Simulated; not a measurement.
# Cd3Te3, PBEsol: a self-consistent calculation at fixed positions

Program: an electronic-structure code (development build), plane waves with its own PAW datasets. The cell is a slab in vacuum. It was generated, and needn't be a real material.

## Input

Lengths are in Å, energies in eV and positions fractional. Keys for the starting density, mixing and convergence are left out.

```yaml
crystal:
  lattice:
    - [4.574978, 0.0, 0.0]
    - [0.020141, -4.538351, 0.0]
    - [0.0, 0.0, 17.184314]
  atoms:
    - { symbol: Cd, position: [0.793138, 0.768211, 0.089242] }
    - { symbol: Cd, position: [0.296953, 0.284592, 0.282909] }
    - { symbol: Cd, position: [0.757074, 0.669074, 0.475804] }
    - { symbol: Te, position: [0.239843, 0.289249, 0.072724] }
    - { symbol: Te, position: [0.772396, 0.782552, 0.28214] }
    - { symbol: Te, position: [0.235548, 0.234028, 0.448543] }
kpoints:
  mp_grid: { grid: [4, 4, 1], shift: [0.5, 0.5, 0.0] }
magnetization:
  spin_polarized: false
scf:
  occupations: { method: gaussian, width: 0.1841 }
  lower_state_search: "off"
hamiltonian:
  pseudopotentials: { kind: paw }
  xc: pbesol
basis:
  ecutwfc: 420
```

## Result

- Free energy: -45256.1201 eV per cell, -7542.6867 eV per atom (its zero depends on the PAW datasets)
- Energy extrapolated to zero smearing: -45256.0909 eV per cell
- Valence electrons: 108
- k-points at the start of the run: 8
- Spin: not polarised

Electrons near each atom are the smooth valence density's integral over a sphere (radii in Å: Cd 1.40, Te 1.40). The spheres may overlap, only waves up to 11 Å⁻¹ are summed, and the values aren't ionic charges.

| Atom | Electrons |
|---|---|
| Cd 1 | 18.48 |
| Cd 2 | 18.52 |
| Cd 3 | 18.50 |
| Te 4 | 13.97 |
| Te 5 | 13.99 |
| Te 6 | 14.01 |

Long-wave Fourier components of the smooth valence density, as its integral over the cell times exp(-iG·r), in electrons:

| h k l | d, Å | Re | Im |
|---|---|---|---|
| 0 0 1 | 17.184 | -10.7 | -60.0 |
| 0 0 2 | 8.592 | 16.1 | -0.68 |
| 0 0 3 | 5.728 | -4.82 | -24.2 |
| 1 0 0 | 4.575 | 4.02 | 3.99 |
| 0 1 0 | 4.538 | -8.98 | 2.33 |
| 1 0 1 | 4.421 | 1.47 | -1.60 |
| 1 0 -1 | 4.421 | 5.09 | -1.26 |
| 0 1 1 | 4.388 | 3.63 | 3.54 |
| 0 1 -1 | 4.388 | 7.93 | -0.79 |
| 0 0 4 | 4.296 | 22.6 | -23.9 |
| 1 0 2 | 4.038 | 14.7 | 3.58 |
| 1 0 -2 | 4.038 | -1.69 | 13.1 |
| 0 1 2 | 4.013 | 3.21 | 5.88 |
| 0 1 -2 | 4.013 | -16.0 | 8.70 |

This state isn't known to be the ground state.
